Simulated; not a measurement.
# Bi2Er6, a composed functional: a self-consistent calculation at fixed positions

Program: an electronic-structure code (development build), plane waves with its own PAW datasets. The cell is a known structure type with other elements put in, then strained and with its atoms displaced. It was generated, and needn't be a real material.

## Input

Lengths are in Å, energies in eV and positions fractional. Keys for the starting density, mixing and convergence are left out.

```yaml
crystal:
  lattice:
    - [5.564999, 0.008717, -0.008959]
    - [-2.774951, 4.804464, 0.007518]
    - [-0.015878, 0.006218, 9.86321]
  atoms:
    - { symbol: Bi, position: [0.322406, 0.662614, 0.248032] }
    - { symbol: Bi, position: [0.676108, 0.361063, 0.771588] }
    - { symbol: Er, position: [0.968057, 0.027895, 0.225969] }
    - { symbol: Er, position: [0.990195, 0.967246, 0.793228] }
    - { symbol: Er, position: [0.303361, 0.654241, 0.582197] }
    - { symbol: Er, position: [0.633294, 0.37762, 0.107578] }
    - { symbol: Er, position: [0.339651, 0.637064, 0.924154] }
    - { symbol: Er, position: [0.648507, 0.339432, 0.417439] }
kpoints:
  mp_grid: { grid: [4, 4, 2], shift: [0.0, 0.0, 0.5] }
magnetization:
  spin_polarized: false
scf:
  occupations: { method: fermi_dirac, width: 0.0726 }
  lower_state_search: "off"
hamiltonian:
  pseudopotentials: { kind: paw }
  xc: { exchange: { slater: 0.52, pbe: 0.48 }, correlation: lyp }
basis:
  ecutwfc: 420
```

## Result

- Free energy: -95849.3242 eV per cell, -11981.1655 eV per atom (its zero depends on the PAW datasets)
- Energy extrapolated to zero smearing: -95848.2500 eV per cell
- Valence electrons: 162
- k-points at the start of the run: 16
- Spin: not polarised

Electrons near each atom are the smooth valence density's integral over a sphere (radii in Å: Bi 1.40, Er 1.40). The spheres may overlap, only waves up to 11 Å⁻¹ are summed, and the values aren't ionic charges.

| Atom | Electrons |
|---|---|
| Bi 1 | 13.01 |
| Bi 2 | 12.98 |
| Er 3 | 20.03 |
| Er 4 | 20.02 |
| Er 5 | 19.97 |
| Er 6 | 20.09 |
| Er 7 | 20.04 |
| Er 8 | 20.01 |

Long-wave Fourier components of the smooth valence density, as its integral over the cell times exp(-iG·r), in electrons:

| h k l | d, Å | Re | Im |
|---|---|---|---|
| 0 0 1 | 9.863 | 9.42 | -4.21 |
| 0 0 2 | 4.932 | -22.6 | 3.93 |
| 1 0 0 | 4.823 | -12.8 | 0.32 |
| 1 -1 0 | 4.810 | 1.02 | 0.12 |
| 0 1 0 | 4.809 | -22.5 | 2.29 |
| 1 0 -1 | 4.337 | -10.1 | -4.07 |
| 1 -1 -1 | 4.329 | 21.9 | 4.01 |
| 1 0 1 | 4.329 | 16.4 | 6.37 |
| 0 1 1 | 4.325 | -14.4 | 2.75 |
| 0 1 -1 | 4.320 | 20.2 | 1.52 |
| 1 -1 1 | 4.318 | 9.98 | 0.38 |
| 1 0 -2 | 3.452 | -31.5 | -12.3 |
| 1 -1 -2 | 3.449 | -30.6 | -1.52 |
| 0 1 2 | 3.445 | -33.0 | 8.28 |

This state isn't known to be the ground state.
